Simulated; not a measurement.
# Ag3IS, PBE: a self-consistent calculation at fixed positions

Program: an electronic-structure code (development build), plane waves with its own PAW datasets. The cell is disordered. It was generated, and needn't be a real material.

## Input

Lengths are in Å, energies in eV and positions fractional. Keys for the starting density, mixing and convergence are left out.

```yaml
crystal:
  lattice:
    - [5.193453, 0.609666, -0.461097]
    - [0.293688, 5.506623, -0.561432]
    - [0.120949, -0.743446, 4.179642]
  atoms:
    - { symbol: Ag, position: [0.768689, 0.628209, 0.70281] }
    - { symbol: Ag, position: [0.291942, 0.394603, 0.462552] }
    - { symbol: Ag, position: [0.668792, 0.192938, 0.935055] }
    - { symbol: I, position: [0.398936, 0.825614, 0.236867] }
    - { symbol: S, position: [0.178202, 0.080905, 0.807667] }
kpoints:
  mp_grid: { grid: [4, 4, 5], shift: [0.0, 0.5, 0.5] }
magnetization:
  spin_polarized: false
scf:
  occupations: { method: fermi_dirac, width: 0.0114 }
  lower_state_search: "off"
hamiltonian:
  pseudopotentials: { kind: paw }
  xc: pbe
basis:
  ecutwfc: 420
```

## Result

- Free energy: -31184.3062 eV per cell, -6236.8612 eV per atom (its zero depends on the PAW datasets)
- Energy extrapolated to zero smearing: -31184.3062 eV per cell
- Valence electrons: 80
- k-points at the start of the run: 40
- Spin: not polarised

Electrons near each atom are the smooth valence density's integral over a sphere (radii in Å: Ag 1.40, I 1.40, S 1.32). The spheres may overlap, only waves up to 11 Å⁻¹ are summed, and the values aren't ionic charges.

| Atom | Electrons |
|---|---|
| Ag 1 | 17.92 |
| Ag 2 | 17.95 |
| Ag 3 | 17.91 |
| I 4 | 15.07 |
| S 5 | 5.23 |

Long-wave Fourier components of the smooth valence density, as its integral over the cell times exp(-iG·r), in electrons:

| h k l | d, Å | Re | Im |
|---|---|---|---|
| 0 1 0 | 5.263 | -8.19 | -3.45 |
| 1 0 0 | 5.164 | -19.5 | 2.39 |
| 0 0 1 | 4.085 | -2.82 | 8.01 |
| 1 1 0 | 4.027 | -6.28 | 0.10 |
| 0 1 -1 | 3.738 | 14.7 | 0.86 |
| 1 -1 0 | 3.420 | -1.19 | -1.21 |
| 1 1 -1 | 3.260 | 17.4 | 5.21 |
| 1 0 -1 | 3.255 | 20.8 | 8.31 |
| 1 0 1 | 3.155 | -26.9 | 26.8 |
| 0 1 1 | 2.881 | 20.9 | -12.1 |
| 1 -1 1 | 2.840 | -5.80 | 4.57 |
| 0 2 0 | 2.632 | -10.4 | -2.23 |
| 1 1 1 | 2.589 | 12.2 | -7.72 |
| 2 0 0 | 2.582 | -25.0 | 5.49 |

This state isn't known to be the ground state.
